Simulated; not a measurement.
# Mo2Al2B2, PBE with spin-orbit coupling: a self-consistent calculation at fixed positions

Program: an electronic-structure code (development build), plane waves with its own PAW datasets. The cell is strained, with displaced atoms. It was generated, and needn't be a real material.

## Input

Lengths are in Å, energies in eV and positions fractional. Keys for the starting density, mixing and convergence are left out.

```yaml
crystal:
  lattice:
    - [3.056189, 0.095562, 0.146014]
    - [1.320056, -6.931095, -0.039439]
    - [-0.141013, -0.049883, -3.118456]
  atoms:
    - { symbol: Mo, position: [0.135925, 0.833396, 0.775341] }
    - { symbol: Mo, position: [0.939742, 0.163778, 0.308583] }
    - { symbol: Al, position: [0.33267, 0.387868, 0.738444] }
    - { symbol: Al, position: [0.763493, 0.593717, 0.253555] }
    - { symbol: B, position: [0.49354, 0.076451, 0.738481] }
    - { symbol: B, position: [0.575962, 0.928199, 0.269423] }
kpoints:
  mp_grid: { grid: [6, 3, 6], shift: [0.5, 0.5, 0.5] }
magnetization:
  noncollinear: true
  spin_orbit: true
scf:
  occupations: { method: fermi_dirac }
hamiltonian:
  pseudopotentials: { kind: paw_fr }
  xc: pbe
basis:
  ecutwfc: 420
```

## Result

- Free energy: -11302.3008 eV per cell, -1883.7168 eV per atom (its zero depends on the PAW datasets)
- Energy extrapolated to zero smearing: -11302.2754 eV per cell
- Valence electrons: 40
- k-points at the start of the run: 54
- Spin: spinor wavefunctions, with every site's spin moment under 0.01 μB

Electrons near each atom are the smooth valence density's integral over a sphere (radii in Å: Mo 1.40, Al 1.40, B 1.15). The spheres may overlap, only waves up to 11 Å⁻¹ are summed, and the values aren't ionic charges.

| Atom | Electrons |
|---|---|
| Mo 1 | 13.25 |
| Mo 2 | 13.42 |
| Al 3 | 2.70 |
| Al 4 | 2.55 |
| B 5 | 3.59 |
| B 6 | 3.50 |

Long-wave Fourier components of the smooth valence density, as the integral over the cell of the density times exp(-iG·r), in electrons:

| h k l | d, Å | Re | Im |
|---|---|---|---|
| 0 1 0 | 6.967 | 13.7 | -0.17 |
| 0 2 0 | 3.483 | -6.14 | -0.16 |
| 0 0 1 | 3.107 | -2.04 | 0.46 |
| 1 0 0 | 3.010 | 9.48 | -2.35 |
| 1 1 0 | 2.937 | 10.5 | -2.44 |
| 0 1 1 | 2.868 | -11.5 | 3.47 |
| 0 1 -1 | 2.809 | 9.34 | 3.16 |
| 1 -1 0 | 2.617 | -2.40 | 0.49 |
| 1 2 0 | 2.479 | 0.11 | 0.02 |
| 0 2 1 | 2.352 | -7.80 | 2.20 |
| 0 3 0 | 2.322 | -10.8 | -0.29 |
| 0 2 -1 | 2.287 | 8.22 | 2.82 |
| 1 0 -1 | 2.274 | -7.53 | -0.10 |
| 1 1 -1 | 2.228 | 3.71 | 0.04 |

This state isn't known to be the ground state.
